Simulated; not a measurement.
# Zr2Au, r2SCAN: a self-consistent calculation at fixed positions

Program: an electronic-structure code (development build), plane waves with its own PAW datasets. The cell is strained, with displaced atoms. It was generated, and needn't be a real material.

## Input

Lengths are in Å, energies in eV and positions fractional. Keys for the starting density, mixing and convergence are left out.

```yaml
crystal:
  lattice:
    - [0.013963, 3.197908, -0.011261]
    - [3.202674, 0.013963, 0.000915]
    - [1.606711, 1.625725, -5.697945]
  atoms:
    - { symbol: Zr, position: [0.375711, 0.320019, 0.294014] }
    - { symbol: Zr, position: [0.637201, 0.636215, 0.717692] }
    - { symbol: Au, position: [0.068904, 0.911613, 0.974824] }
kpoints:
  mp_grid: { grid: [6, 6, 3], shift: [0.0, 0.5, 0.5] }
magnetization:
  spin_polarized: false
scf:
  occupations: { method: fermi_dirac, width: 0.0544 }
  lower_state_search: "off"
hamiltonian:
  pseudopotentials: { kind: paw }
  xc: r2scan
basis:
  ecutwfc: 500
```

## Result

- Free energy: -21553.5104 eV per cell, -7184.5035 eV per atom (its zero depends on the PAW datasets)
- Energy extrapolated to zero smearing: -21553.4994 eV per cell
- Valence electrons: 43
- k-points at the start of the run: 54
- Spin: not polarised

Electrons near each atom are the smooth valence density's integral over a sphere (radii in Å: Zr 1.40, Au 1.40). The spheres may overlap, only waves up to 11 Å⁻¹ are summed, and the values aren't ionic charges.

| Atom | Electrons |
|---|---|
| Zr 1 | 10.05 |
| Zr 2 | 10.30 |
| Au 3 | 18.38 |

Long-wave Fourier components of the smooth valence density, as its integral over the cell times exp(-iG·r), in electrons:

| h k l | d, Å | Re | Im |
|---|---|---|---|
| 0 0 1 | 5.693 | 11.6 | 2.77 |
| 1 0 1 | 3.084 | 4.89 | -2.80 |
| 0 1 0 | 3.083 | 3.60 | 5.49 |
| 0 1 1 | 3.082 | 0.78 | 7.05 |
| 1 0 0 | 3.073 | 2.62 | -4.70 |
| 0 0 2 | 2.846 | 0.86 | 4.24 |
| 1 0 2 | 2.454 | 17.8 | -2.07 |
| 0 1 -1 | 2.448 | 17.0 | 5.13 |
| 0 1 2 | 2.447 | 13.8 | 7.73 |
| 1 0 -1 | 2.437 | 15.5 | -5.28 |
| 1 1 1 | 2.273 | 16.1 | 2.85 |
| 1 -1 0 | 2.253 | 12.2 | -8.42 |
| 1 1 2 | 2.114 | 5.32 | 3.24 |
| 1 1 0 | 2.107 | 5.92 | 0.76 |

This state isn't known to be the ground state.
